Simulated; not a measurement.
# P2ZrH2O6, PBE: a self-consistent calculation at fixed positions

Program: an electronic-structure code (development build), plane waves with its own PAW datasets. The cell is strained, with displaced atoms. It was generated, and needn't be a real material.

## Input

Lengths are in Å, energies in eV and positions fractional. Keys for the starting density, mixing and convergence are left out.

```yaml
crystal:
  lattice:
    - [5.240646, 0.114746, -0.225521]
    - [-2.52095, 4.621046, 0.215393]
    - [-0.232223, 0.122032, 5.381695]
  atoms:
    - { symbol: P, position: [0.329213, 0.664072, 0.295097] }
    - { symbol: P, position: [0.660735, 0.327861, 0.704474] }
    - { symbol: Zr, position: [0.993333, 0.996412, 0.006829] }
    - { symbol: H, position: [0.3313, 0.666478, 0.551245] }
    - { symbol: H, position: [0.666748, 0.333344, 0.446029] }
    - { symbol: O, position: [0.18443, 0.818064, 0.210134] }
    - { symbol: O, position: [0.188494, 0.362595, 0.209119] }
    - { symbol: O, position: [0.628147, 0.818042, 0.221798] }
    - { symbol: O, position: [0.824782, 0.179602, 0.788475] }
    - { symbol: O, position: [0.821233, 0.642032, 0.790783] }
    - { symbol: O, position: [0.353741, 0.172576, 0.782815] }
kpoints:
  mp_grid: { grid: [4, 4, 4], shift: [0.0, 0.5, 0.0] }
magnetization:
  spin_polarized: false
scf:
  occupations: { method: fermi_dirac }
  lower_state_search: "off"
hamiltonian:
  pseudopotentials: { kind: paw }
  xc: pbe
basis:
  ecutwfc: 420
```

## Result

- Free energy: -9137.7157 eV per cell, -830.7014 eV per atom (its zero depends on the PAW datasets)
- Energy extrapolated to zero smearing: -9137.7157 eV per cell
- Valence electrons: 60
- k-points at the start of the run: 32
- Spin: not polarised

Electrons near each atom are the smooth valence density's integral over a sphere (radii in Å: P 1.39, Zr 1.40, H 0.66, O 0.95). The spheres may overlap, only waves up to 11 Å⁻¹ are summed, and the values aren't ionic charges.

| Atom | Electrons |
|---|---|
| P 1 | 10.23 |
| P 2 | 9.28 |
| Zr 3 | 10.76 |
| H 4 | 0.80 |
| H 5 | 0.79 |
| O 6 | 6.22 |
| O 7 | 5.97 |
| O 8 | 6.01 |
| O 9 | 6.15 |
| O 10 | 5.91 |
| O 11 | 5.94 |

Long-wave Fourier components of the smooth valence density, as its integral over the cell times exp(-iG·r), in electrons:

| h k l | d, Å | Re | Im |
|---|---|---|---|
| 0 0 1 | 5.362 | 13.0 | -0.42 |
| 0 1 0 | 4.671 | 7.01 | 0.43 |
| 1 0 0 | 4.650 | 6.48 | -0.45 |
| 1 -1 0 | 4.471 | 6.64 | 0.45 |
| 1 -1 -1 | 3.612 | -4.79 | -0.07 |
| 1 0 -1 | 3.612 | 22.4 | -0.54 |
| 0 1 1 | 3.608 | 21.9 | 0.35 |
| 0 1 -1 | 3.442 | -4.70 | -0.09 |
| 1 0 1 | 3.422 | -4.06 | 0.62 |
| 1 -1 1 | 3.280 | 20.3 | 0.13 |
| 1 1 0 | 2.731 | 1.19 | -0.02 |
| 0 0 2 | 2.681 | -18.1 | -0.29 |
| 1 -2 0 | 2.622 | 0.65 | 0.30 |
| 2 -1 0 | 2.611 | 0.77 | -0.10 |

This state isn't known to be the ground state.
